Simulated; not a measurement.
# N2Zn2Li2, PBE: a self-consistent calculation at fixed positions

Program: an electronic-structure code (development build), plane waves with its own PAW datasets. The cell is strained, with displaced atoms. It was generated, and needn't be a real material.

## Input

Lengths are in Å, energies in eV and positions fractional. Keys for the starting density, mixing and convergence are left out.

```yaml
crystal:
  lattice:
    - [-2.350581, -0.080657, 2.32762]
    - [2.416632, -0.052892, 2.39367]
    - [0.027765, 4.85912, -0.133548]
  atoms:
    - { symbol: "N", position: [0.001655, 0.007259, 0.999488] }
    - { symbol: "N", position: [0.490873, 0.505616, 0.49505] }
    - { symbol: Zn, position: [0.990894, 0.497837, 0.750224] }
    - { symbol: Zn, position: [0.516147, 0.994543, 0.257469] }
    - { symbol: Li, position: [0.003735, 0.49652, 0.245427] }
    - { symbol: Li, position: [0.490705, 0.998481, 0.753466] }
kpoints:
  mp_grid: { grid: [5, 5, 4], shift: [0.0, 0.0, 0.5] }
magnetization:
  spin_polarized: false
scf:
  occupations: { method: fermi_dirac }
  lower_state_search: "off"
hamiltonian:
  pseudopotentials: { kind: paw }
  xc: pbe
basis:
  ecutwfc: 420
```

## Result

- Free energy: -7816.7328 eV per cell, -1302.7888 eV per atom (its zero depends on the PAW datasets)
- Energy extrapolated to zero smearing: -7816.7328 eV per cell
- Valence electrons: 40
- k-points at the start of the run: 50
- Spin: not polarised

Electrons near each atom are the smooth valence density's integral over a sphere (radii in Å: N 1.02, Zn 1.40, Li 1.40). The spheres may overlap, only waves up to 11 Å⁻¹ are summed, and the values aren't ionic charges.

| Atom | Electrons |
|---|---|
| N 1 | 4.91 |
| N 2 | 4.92 |
| Zn 3 | 11.85 |
| Zn 4 | 11.88 |
| Li 5 | 4.00 |
| Li 6 | 3.93 |

Long-wave Fourier components of the smooth valence density, as the integral over the cell of the density times exp(-iG·r), in electrons:

| h k l | d, Å | Re | Im |
|---|---|---|---|
| 0 0 1 | 4.853 | -0.34 | -0.12 |
| 0 1 0 | 3.400 | -0.01 | 0.12 |
| 1 0 0 | 3.305 | 0.04 | 0.98 |
| 0 1 -1 | 2.826 | 5.93 | 12.2 |
| 1 0 -1 | 2.795 | 6.57 | -12.5 |
| 0 1 1 | 2.745 | 6.38 | -12.6 |
| 1 0 1 | 2.673 | 7.05 | 12.4 |
| 0 0 2 | 2.427 | -12.6 | 0.90 |
| 1 -1 0 | 2.383 | -12.5 | 1.04 |
| 1 1 0 | 2.357 | -12.5 | -0.22 |
| 1 1 -1 | 2.169 | -0.83 | -0.15 |
| 1 -1 -1 | 2.150 | -1.14 | -0.05 |
| 1 -1 1 | 2.128 | 1.60 | -0.31 |
| 1 1 1 | 2.075 | 1.24 | -0.26 |

This state isn't known to be the ground state.
